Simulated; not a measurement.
# La2Co2AlC, r2SCANh: a self-consistent calculation at fixed positions

Program: an electronic-structure code (development build), plane waves with its own PAW datasets. The cell is strained, with displaced atoms. It was generated, and needn't be a real material.

## Input

Lengths are in Å, energies in eV and positions fractional. Keys for the starting density, mixing and convergence are left out.

```yaml
crystal:
  lattice:
    - [-2.078751, 3.057405, 4.495929]
    - [4.152143, -0.005603, 0.001303]
    - [2.070561, 2.881927, -4.381643]
  atoms:
    - { symbol: La, position: [0.189341, 0.687938, 0.816074] }
    - { symbol: La, position: [0.804224, 0.312519, 0.183988] }
    - { symbol: Co, position: [0.284167, 0.992743, 0.280003], spin: 3.0 }
    - { symbol: Co, position: [0.71116, 0.030495, 0.704008], spin: 3.0 }
    - { symbol: Al, position: [0.48141, 0.487327, 0.477506] }
    - { symbol: C, position: [0.985382, 0.995795, 0.004079] }
kpoints:
  mp_grid: { grid: [4, 5, 4], shift: [0, 0, 0] }
magnetization:
  spin_polarized: true
scf:
  occupations: { method: fermi_dirac }
hamiltonian:
  pseudopotentials: { kind: paw }
  xc: r2scanh
basis:
  ecutwfc: 500
```

## Result

- Free energy: -23582.9535 eV per cell, -3930.4923 eV per atom (its zero depends on the PAW datasets)
- Energy extrapolated to zero smearing: -23582.9242 eV per cell
- Valence electrons: 63
- k-points at the start of the run: 42
- Spin: collinear
- Total spin moment of the cell: about 0.0 μB

Electrons near each atom are the smooth valence density's integral over a sphere (radii in Å: La 1.40, Co 1.39, Al 1.40, C 1.06). The spheres may overlap, only waves up to 11 Å⁻¹ are summed, and the values aren't ionic charges. The spin moments are the program's own, from other spheres that don't overlap.

| Atom | Electrons | Spin moment, μB |
|---|---|---|
| La 1 | 8.28 | 0.01 |
| La 2 | 8.29 | -0.01 |
| Co 3 | 17.43 | -1.06 |
| Co 4 | 17.37 | 1.09 |
| Al 5 | 2.38 | 0.00 |
| C 6 | 4.21 | -0.01 |

Long-wave Fourier components of the smooth valence density, as its integral over the cell times exp(-iG·r), in electrons:

| h k l | d, Å | Re | Im |
|---|---|---|---|
| 1 0 0 | 5.024 | -0.13 | 0.10 |
| 0 0 1 | 4.849 | 0.29 | -0.70 |
| 1 0 -1 | 4.437 | 24.9 | -0.92 |
| 0 1 0 | 3.762 | 25.2 | -2.06 |
| 1 -1 -1 | 3.760 | 25.4 | 1.34 |
| 1 -1 0 | 3.407 | -15.4 | -0.82 |
| 0 1 1 | 3.398 | -9.40 | 0.28 |
| 1 0 1 | 2.968 | -11.7 | -0.99 |
| 2 -1 -1 | 2.731 | -0.57 | 0.18 |
| 1 1 0 | 2.728 | 4.72 | 0.55 |
| 2 0 -1 | 2.689 | -9.26 | 0.28 |
| 0 1 -1 | 2.675 | -1.36 | 1.09 |
| 1 -1 -2 | 2.669 | 3.80 | 0.30 |
| 1 0 -2 | 2.608 | -9.50 | 0.69 |

This state isn't known to be the ground state.
